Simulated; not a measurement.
# BaF6Cr, r2SCAN: a self-consistent calculation at fixed positions

Program: an electronic-structure code (development build), plane waves with its own PAW datasets. The cell is strained, with displaced atoms. It was generated, and needn't be a real material.

## Input

Lengths are in Å, energies in eV and positions fractional. Keys for the starting density, mixing and convergence are left out.

```yaml
crystal:
  lattice:
    - [3.654863, 2.100401, 2.370687]
    - [-3.582004, 2.09143, 2.26645]
    - [0.028661, -4.341619, 2.451759]
  atoms:
    - { symbol: Ba, position: [0.510869, 0.495652, 0.534033] }
    - { symbol: F, position: [0.2488, 0.839316, 0.282824] }
    - { symbol: F, position: [0.266977, 0.267431, 0.933964] }
    - { symbol: F, position: [0.875983, 0.271569, 0.261822] }
    - { symbol: F, position: [0.762372, 0.108098, 0.761979] }
    - { symbol: F, position: [0.068584, 0.743097, 0.737534] }
    - { symbol: F, position: [0.761117, 0.738132, 0.113052] }
    - { symbol: Cr, position: [0.018518, 0.995209, 0.993965] }
kpoints:
  mp_grid: { grid: [4, 4, 4], shift: [0.0, 0.0, 0.0] }
magnetization:
  spin_polarized: false
scf:
  occupations: { method: tetrahedron }
  lower_state_search: "off"
hamiltonian:
  pseudopotentials: { kind: paw }
  xc: r2scan
basis:
  ecutwfc: 500
```

## Result

- Free energy: -14212.5308 eV per cell, -1776.5664 eV per atom (its zero depends on the PAW datasets)
- Valence electrons: 66
- k-points at the start of the run: 36
- Spin: not polarised

Electrons near each atom are the smooth valence density's integral over a sphere (radii in Å: Ba 1.40, F 0.96, Cr 1.40). The spheres may overlap, only waves up to 11 Å⁻¹ are summed, and the values aren't ionic charges.

| Atom | Electrons |
|---|---|
| Ba 1 | 7.31 |
| F 2 | 6.72 |
| F 3 | 6.78 |
| F 4 | 6.72 |
| F 5 | 6.77 |
| F 6 | 6.81 |
| F 7 | 6.73 |
| Cr 8 | 15.67 |

Long-wave Fourier components of the smooth valence density, as its integral over the cell times exp(-iG·r), in electrons:

| h k l | d, Å | Re | Im |
|---|---|---|---|
| 0 0 1 | 4.864 | 14.3 | 0.08 |
| 1 0 0 | 4.724 | 15.9 | 1.02 |
| 0 1 0 | 4.603 | 11.3 | 1.65 |
| 1 0 -1 | 3.695 | 12.6 | -1.22 |
| 0 1 -1 | 3.684 | 10.4 | -3.29 |
| 1 -1 0 | 3.617 | 10.4 | -2.65 |
| 1 0 1 | 3.148 | 13.0 | -0.17 |
| 0 1 1 | 3.083 | 14.6 | -0.17 |
| 1 1 0 | 3.049 | 15.7 | 1.99 |
| 1 -1 1 | 2.927 | 16.2 | 2.53 |
| 1 1 -1 | 2.884 | 12.1 | 0.79 |
| 1 -1 -1 | 2.879 | 15.4 | -3.55 |
| 0 0 2 | 2.432 | -4.91 | 1.16 |
| 2 0 0 | 2.362 | -6.03 | 1.42 |

This state isn't known to be the ground state.
